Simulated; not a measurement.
# Ru2Co, PBE: a self-consistent calculation at fixed positions

Program: an electronic-structure code (development build), plane waves with its own PAW datasets. The cell is a known structure type with other elements put in, at an estimated volume. It was generated, and needn't be a real material.

## Input

Lengths are in Å, energies in eV and positions fractional. Keys for the starting density, mixing and convergence are left out.

```yaml
crystal:
  lattice:
    - [0.0, 2.991158, 0.0]
    - [2.991158, 0.0, 0.0]
    - [1.495579, 1.495579, -3.690297]
  atoms:
    - { symbol: Ru, position: [0.3333, 0.3333, 0.3334] }
    - { symbol: Ru, position: [0.6667, 0.6667, 0.6666] }
    - { symbol: Co, position: [0.0, 0.0, 0.0] }
kpoints:
  mp_grid: { grid: [6, 6, 5], shift: [0.5, 0.5, 0.5] }
magnetization:
  spin_polarized: false
scf:
  occupations: { method: cold, width: 0.0447 }
  lower_state_search: "off"
hamiltonian:
  pseudopotentials: { kind: paw }
  xc: pbe
basis:
  ecutwfc: 420
```

## Result

- Free energy: -16881.1034 eV per cell, -5627.0345 eV per atom (its zero depends on the PAW datasets)
- Energy extrapolated to zero smearing: -16881.1033 eV per cell
- Valence electrons: 49
- k-points at the start of the run: 54
- Spin: not polarised

Electrons near each atom are the smooth valence density's integral over a sphere (radii in Å: Ru 1.40, Co 1.39). The spheres may overlap, only waves up to 11 Å⁻¹ are summed, and the values aren't ionic charges.

| Atom | Electrons |
|---|---|
| Ru 1 | 16.02 |
| Ru 2 | 16.02 |
| Co 3 | 17.78 |

Long-wave Fourier components of the smooth valence density, as its integral over the cell times exp(-iG·r), in electrons:

| h k l | d, Å | Re | Im |
|---|---|---|---|
| 0 0 1 | 3.690 | 2.53 | 0.00 |
| 0 1 0 | 2.772 | 3.18 | 0.00 |
| 0 1 1 | 2.772 | 3.18 | 0.00 |
| 1 0 0 | 2.772 | 3.18 | 0.00 |
| 1 0 1 | 2.772 | 3.18 | 0.00 |
| 1 1 1 | 2.115 | 22.6 | 0.00 |
| 1 -1 0 | 2.115 | 22.6 | 0.00 |
| 0 1 2 | 1.900 | 19.6 | 0.00 |
| 0 1 -1 | 1.900 | 19.6 | 0.00 |
| 1 0 2 | 1.900 | 19.6 | 0.00 |
| 1 0 -1 | 1.900 | 19.6 | 0.00 |
| 0 0 2 | 1.845 | 4.02 | 0.00 |
| 1 1 0 | 1.835 | 3.91 | 0.00 |
| 1 1 2 | 1.835 | 3.91 | 0.00 |

This state isn't known to be the ground state.
